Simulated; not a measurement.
# OsGd, a composed functional: a self-consistent calculation at fixed positions

Program: an electronic-structure code (development build), plane waves with its own PAW datasets. The cell is a known structure type with other elements put in, then strained and with its atoms displaced. It was generated, and needn't be a real material.

## Input

Lengths are in Å, energies in eV and positions fractional. Keys for the starting density, mixing and convergence are left out.

```yaml
crystal:
  lattice:
    - [3.405687, -0.022578, 0.044756]
    - [-0.022578, 3.613729, -0.000316]
    - [0.044756, -0.000316, 3.427285]
  atoms:
    - { symbol: Os, position: [0.514662, 0.452968, 0.448425], spin: 2.0 }
    - { symbol: Gd, position: [0.914423, 0.030041, 0.958043], spin: -7.0 }
kpoints:
  mp_grid: { grid: [5, 5, 5], shift: [0, 0, 0] }
magnetization:
  spin_polarized: true
scf:
  occupations: { method: fermi_dirac, width: 0.0128 }
hamiltonian:
  pseudopotentials: { kind: paw }
  xc: { exchange: pbe, correlation: pbe, exx: { coeff: 0.309 } }
basis:
  ecutwfc: 420
```

## Result

- Free energy: -20715.4210 eV per cell, -10357.7105 eV per atom (its zero depends on the PAW datasets)
- Energy extrapolated to zero smearing: -20715.4210 eV per cell
- Valence electrons: 34
- k-points at the start of the run: 63
- Spin: collinear
- Total spin moment of the cell: about -6.9 μB

Electrons near each atom are the smooth valence density's integral over a sphere (radii in Å: Os 1.40, Gd 1.40). The spheres may overlap, only waves up to 11 Å⁻¹ are summed, and the values aren't ionic charges. The spin moments are the program's own, from other spheres that don't overlap.

| Atom | Electrons | Spin moment, μB |
|---|---|---|
| Os 1 | 14.82 | 0.34 |
| Gd 2 | 15.97 | -7.04 |

Long-wave Fourier components of the smooth valence density, as its integral over the cell times exp(-iG·r), in electrons:

| h k l | d, Å | Re | Im |
|---|---|---|---|
| 0 1 0 | 3.614 | 1.53 | -5.44 |
| 0 0 1 | 3.426 | 1.35 | -0.29 |
| 1 0 0 | 3.405 | -0.34 | 6.90 |
| 1 -1 0 | 2.494 | 13.2 | 2.95 |
| 0 1 1 | 2.486 | 14.5 | 4.88 |
| 0 1 -1 | 2.486 | 15.0 | -3.95 |
| 1 1 0 | 2.462 | 15.0 | 4.38 |
| 1 0 1 | 2.447 | 12.9 | 7.71 |
| 1 0 -1 | 2.384 | 14.2 | -0.58 |
| 1 -1 1 | 2.035 | -1.55 | 5.92 |
| 1 1 1 | 2.018 | 0.92 | 1.19 |
| 1 -1 -1 | 1.998 | 2.01 | 6.19 |
| 1 1 -1 | 1.982 | 1.43 | 1.15 |
| 0 2 0 | 1.807 | 8.38 | 0.24 |

This state isn't known to be the ground state.
